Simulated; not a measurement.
# Si2Os2Y, PBE +U: a self-consistent calculation at fixed positions

Program: an electronic-structure code (development build), plane waves with its own PAW datasets. The cell is a known structure type with other elements put in, at an estimated volume. It was generated, and needn't be a real material.

## Input

Lengths are in Å, energies in eV and positions fractional. Keys for the starting density, mixing and convergence are left out.

```yaml
crystal:
  lattice:
    - [0.0, 4.100101, 0.0]
    - [4.100101, 0.0, 0.0]
    - [2.05005, 2.05005, -4.863989]
  atoms:
    - { symbol: Si, position: [0.375, 0.375, 0.25] }
    - { symbol: Si, position: [0.625, 0.625, 0.75] }
    - { symbol: Os, position: [0.75, 0.25, 0.5] }
    - { symbol: Os, position: [0.25, 0.75, 0.5] }
    - { symbol: "Y", position: [0.0, 0.0, 0.0] }
kpoints:
  mp_grid: { grid: [5, 5, 4], shift: [0.5, 0.5, 0.0] }
magnetization:
  spin_polarized: false
scf:
  occupations: { method: fermi_dirac, width: 0.0278 }
  lower_state_search: "off"
hamiltonian:
  pseudopotentials: { kind: paw }
  xc: pbe
  hubbard:
    projectors: all-electron-ortho-atomic
    sites: [{ species: Os, l: d, u_eff: 3.07 }]
basis:
  ecutwfc: 420
```

## Result

- Free energy: -27886.9642 eV per cell, -5577.3928 eV per atom (its zero depends on the PAW datasets)
- Energy extrapolated to zero smearing: -27886.9611 eV per cell
- Valence electrons: 51
- k-points at the start of the run: 33
- Spin: not polarised

Electrons near each atom are the smooth valence density's integral over a sphere (radii in Å: Si 1.40, Os 1.40, Y 1.40). The spheres may overlap, only waves up to 11 Å⁻¹ are summed, and the values aren't ionic charges.

| Atom | Electrons |
|---|---|
| Si 1 | 4.17 |
| Si 2 | 4.17 |
| Os 3 | 15.26 |
| Os 4 | 15.26 |
| Y 5 | 8.87 |

Eigenvalues of the Hubbard occupation matrices (for one spin):

- Os 3 5d: 0.63 0.75 0.76 0.76 0.79
- Os 4 5d: 0.63 0.75 0.76 0.76 0.79

Long-wave Fourier components of the smooth valence density, as its integral over the cell times exp(-iG·r), in electrons:

| h k l | d, Å | Re | Im |
|---|---|---|---|
| 0 0 1 | 4.864 | -17.8 | 0.00 |
| 0 1 0 | 3.778 | 4.06 | 0.00 |
| 0 1 1 | 3.778 | 4.06 | 0.00 |
| 1 0 0 | 3.778 | 4.06 | 0.00 |
| 1 0 1 | 3.778 | 4.06 | 0.00 |
| 1 1 1 | 2.899 | -10.7 | 0.00 |
| 1 -1 0 | 2.899 | -10.7 | 0.00 |
| 0 1 2 | 2.543 | 5.09 | 0.00 |
| 0 1 -1 | 2.543 | 5.09 | 0.00 |
| 1 0 2 | 2.543 | 5.09 | 0.00 |
| 1 0 -1 | 2.543 | 5.09 | 0.00 |
| 1 1 0 | 2.490 | 18.7 | 0.00 |
| 1 1 2 | 2.490 | 18.7 | 0.00 |
| 1 -1 1 | 2.490 | 18.7 | 0.00 |

This state isn't known to be the ground state.
